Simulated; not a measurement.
# Sn2Er2Pd4, a composed functional: a self-consistent calculation at fixed positions

Program: an electronic-structure code (development build), plane waves with its own PAW datasets. The cell is strained, with displaced atoms. It was generated, and needn't be a real material.

## Input

Lengths are in Å, energies in eV and positions fractional. Keys for the starting density, mixing and convergence are left out.

```yaml
crystal:
  lattice:
    - [-3.455044, 0.052896, 3.273876]
    - [3.40667, 0.052859, 3.225502]
    - [-3.8e-05, 6.835243, 0.105755]
  atoms:
    - { symbol: Sn, position: [0.00852, 0.023697, 0.504037] }
    - { symbol: Sn, position: [0.500632, 0.520005, 0.990278] }
    - { symbol: Er, position: [0.00131, 0.007763, 0.993729] }
    - { symbol: Er, position: [0.487523, 0.497777, 0.494528] }
    - { symbol: Pd, position: [0.98311, 0.510185, 0.240787] }
    - { symbol: Pd, position: [0.506149, 0.015485, 0.757602] }
    - { symbol: Pd, position: [0.008176, 0.47665, 0.747839] }
    - { symbol: Pd, position: [0.502438, 0.992998, 0.241335] }
kpoints:
  mp_grid: { grid: [4, 4, 3], shift: [0.0, 0.5, 0.0] }
magnetization:
  spin_polarized: false
scf:
  occupations: { method: fermi_dirac, width: 0.0239 }
  lower_state_search: "off"
hamiltonian:
  pseudopotentials: { kind: paw }
  xc:
    exchange: { pbe: { weight: 1.0, kappa: 0.789, mu: 0.1461 } }
    correlation: lda
basis:
  ecutwfc: 420
```

## Result

- Free energy: -64047.4647 eV per cell, -8005.9331 eV per atom (its zero depends on the PAW datasets)
- Energy extrapolated to zero smearing: -64047.3765 eV per cell
- Valence electrons: 144
- k-points at the start of the run: 24
- Spin: not polarised

Electrons near each atom are the smooth valence density's integral over a sphere (radii in Å: Sn 1.40, Er 1.40, Pd 1.40). The spheres may overlap, only waves up to 11 Å⁻¹ are summed, and the values aren't ionic charges.

| Atom | Electrons |
|---|---|
| Sn 1 | 12.33 |
| Sn 2 | 12.35 |
| Er 3 | 20.19 |
| Er 4 | 20.15 |
| Pd 5 | 17.34 |
| Pd 6 | 17.38 |
| Pd 7 | 17.40 |
| Pd 8 | 17.34 |

Long-wave Fourier components of the smooth valence density, as the integral over the cell of the density times exp(-iG·r), in electrons:

| h k l | d, Å | Re | Im |
|---|---|---|---|
| 0 0 1 | 6.833 | 2.39 | 1.19 |
| 1 0 0 | 4.752 | -0.04 | -0.49 |
| 0 1 0 | 4.684 | 0.07 | -3.42 |
| 1 0 1 | 3.944 | 14.9 | 2.88 |
| 0 1 1 | 3.905 | 19.7 | 3.12 |
| 1 0 -1 | 3.860 | 11.2 | 0.91 |
| 0 1 -1 | 3.822 | 9.94 | 1.20 |
| 1 -1 0 | 3.431 | -1.42 | 4.01 |
| 0 0 2 | 3.416 | -1.69 | 0.97 |
| 1 1 0 | 3.248 | -1.80 | -2.73 |
| 1 -1 -1 | 3.066 | 1.29 | -1.11 |
| 1 -1 1 | 3.065 | -4.80 | 0.57 |
| 1 1 1 | 2.970 | -2.68 | -0.65 |
| 1 1 -1 | 2.898 | -0.45 | -2.39 |

This state isn't known to be the ground state. Spin polarisation was switched off, and a magnetic state may lie much lower.
